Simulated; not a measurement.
# Pd2TbGa3, a composed functional: a self-consistent calculation at fixed positions

Program: an electronic-structure code (development build), plane waves with its own PAW datasets. The cell is a known structure type with other elements put in, then strained and with its atoms displaced. It was generated, and needn't be a real material.

## Input

Lengths are in Å, energies in eV and positions fractional. Keys for the starting density, mixing and convergence are left out.

```yaml
crystal:
  lattice:
    - [5.414981, 0.040564, -0.06843]
    - [-2.672362, 4.565208, -0.044321]
    - [-0.05394, -0.071483, 4.176319]
  atoms:
    - { symbol: Pd, position: [0.360548, 0.701244, 0.038735] }
    - { symbol: Pd, position: [0.689552, 0.342572, 0.9887] }
    - { symbol: Tb, position: [0.003416, 0.01516, 0.017819] }
    - { symbol: Ga, position: [0.480867, 0.99427, 0.533007] }
    - { symbol: Ga, position: [0.487056, 0.468071, 0.487732] }
    - { symbol: Ga, position: [0.007471, 0.468635, 0.474576] }
kpoints:
  mp_grid: { grid: [4, 4, 4], shift: [0.5, 0.5, 0.0] }
magnetization:
  spin_polarized: false
scf:
  occupations: { method: fermi_dirac, width: 0.068 }
  lower_state_search: "off"
hamiltonian:
  pseudopotentials: { kind: paw }
  xc: { exchange: { slater: 0.27, pbe: 0.73 }, correlation: pbesol }
basis:
  ecutwfc: 420
```

## Result

- Free energy: -35020.8311 eV per cell, -5836.8052 eV per atom (its zero depends on the PAW datasets)
- Energy extrapolated to zero smearing: -35020.5579 eV per cell
- Valence electrons: 94
- k-points at the start of the run: 32
- Spin: not polarised

Electrons near each atom are the smooth valence density's integral over a sphere (radii in Å: Pd 1.40, Tb 1.40, Ga 1.40). The spheres may overlap, only waves up to 11 Å⁻¹ are summed, and the values aren't ionic charges.

| Atom | Electrons |
|---|---|
| Pd 1 | 17.51 |
| Pd 2 | 17.53 |
| Tb 3 | 16.83 |
| Ga 4 | 12.41 |
| Ga 5 | 12.29 |
| Ga 6 | 12.30 |

Long-wave Fourier components of the smooth valence density, as its integral over the cell times exp(-iG·r), in electrons:

| h k l | d, Å | Re | Im |
|---|---|---|---|
| 1 0 0 | 4.691 | -10.9 | -0.67 |
| 1 -1 0 | 4.632 | -12.2 | 1.87 |
| 0 1 0 | 4.583 | -8.22 | -3.63 |
| 0 0 1 | 4.173 | 11.0 | -4.37 |
| 1 0 -1 | 3.181 | 12.2 | 6.75 |
| 0 1 -1 | 3.139 | 7.88 | 0.18 |
| 1 -1 -1 | 3.107 | 3.75 | 1.96 |
| 1 -1 1 | 3.094 | 11.1 | -0.92 |
| 1 0 1 | 3.059 | 6.06 | 1.73 |
| 0 1 1 | 3.035 | 13.4 | 6.35 |
| 2 -1 0 | 2.707 | 23.2 | 1.33 |
| 1 1 0 | 2.678 | 21.9 | -7.62 |
| 1 -2 0 | 2.644 | 21.9 | 2.86 |
| 2 0 0 | 2.345 | 24.0 | 4.68 |

This state isn't known to be the ground state.
